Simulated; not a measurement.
# Cl8Ag2, a composed functional: a self-consistent calculation at fixed positions

Program: an electronic-structure code (development build), plane waves with its own PAW datasets. The cell is a known structure type with other elements put in, at an estimated volume. It was generated, and needn't be a real material.

## Input

Lengths are in Å, energies in eV and positions fractional. Keys for the starting density, mixing and convergence are left out.

```yaml
crystal:
  lattice:
    - [-4.111326, 4.111326, 3.707369]
    - [4.111326, -4.111326, 3.707369]
    - [4.111326, 4.111326, -3.707369]
  atoms:
    - { symbol: Cl, position: [0.361, 0.804, 0.557] }
    - { symbol: Cl, position: [0.804, 0.747, 0.443] }
    - { symbol: Cl, position: [0.747, 0.804, 0.943] }
    - { symbol: Cl, position: [0.804, 0.361, 0.057] }
    - { symbol: Cl, position: [0.639, 0.196, 0.443] }
    - { symbol: Cl, position: [0.196, 0.639, 0.943] }
    - { symbol: Cl, position: [0.253, 0.196, 0.057] }
    - { symbol: Cl, position: [0.196, 0.253, 0.557] }
    - { symbol: Ag, position: [0.125, 0.875, 0.25] }
    - { symbol: Ag, position: [0.875, 0.125, 0.75] }
kpoints:
  mp_grid: { grid: [3, 3, 3], shift: [0.0, 0.0, 0.0] }
magnetization:
  spin_polarized: false
scf:
  occupations: { method: tetrahedron }
  lower_state_search: "off"
hamiltonian:
  pseudopotentials: { kind: paw }
  xc: { exchange: r2scan, correlation: pbe }
basis:
  ecutwfc: 500
```

## Result

- Free energy: -23874.5811 eV per cell, -2387.4581 eV per atom (its zero depends on the PAW datasets)
- Valence electrons: 94
- k-points at the start of the run: 6
- Spin: not polarised

Electrons near each atom are the smooth valence density's integral over a sphere (radii in Å: Cl 1.28, Ag 1.40). The spheres may overlap, only waves up to 11 Å⁻¹ are summed, and the values aren't ionic charges.

| Atom | Electrons |
|---|---|
| Cl 1 | 6.03 |
| Cl 2 | 6.03 |
| Cl 3 | 6.03 |
| Cl 4 | 6.03 |
| Cl 5 | 6.03 |
| Cl 6 | 6.03 |
| Cl 7 | 6.03 |
| Cl 8 | 6.03 |
| Ag 9 | 17.76 |
| Ag 10 | 17.76 |

Long-wave Fourier components of the smooth valence density, as its integral over the cell times exp(-iG·r), in electrons:

| h k l | d, Å | Re | Im |
|---|---|---|---|
| 0 1 0 | 5.506 | 23.2 | 0.00 |
| 0 1 -1 | 5.506 | -23.2 | 0.00 |
| 1 0 0 | 5.506 | 23.2 | 0.00 |
| 1 0 -1 | 5.506 | 23.2 | 0.00 |
| 1 -1 -1 | 4.111 | 34.1 | 0.00 |
| 1 -1 1 | 4.111 | -34.1 | 0.00 |
| 0 1 1 | 3.294 | 9.88 | 0.00 |
| 1 -2 0 | 3.294 | -9.88 | 0.00 |
| 2 -1 -1 | 3.294 | 9.88 | 0.00 |
| 0 1 -2 | 3.294 | -9.88 | 0.00 |
| 1 0 1 | 3.294 | -9.88 | 0.00 |
| 1 0 -2 | 3.294 | -9.88 | 0.00 |
| 1 -2 1 | 3.294 | -9.88 | 0.00 |
| 2 -1 0 | 3.294 | -9.88 | 0.00 |

This state isn't known to be the ground state.
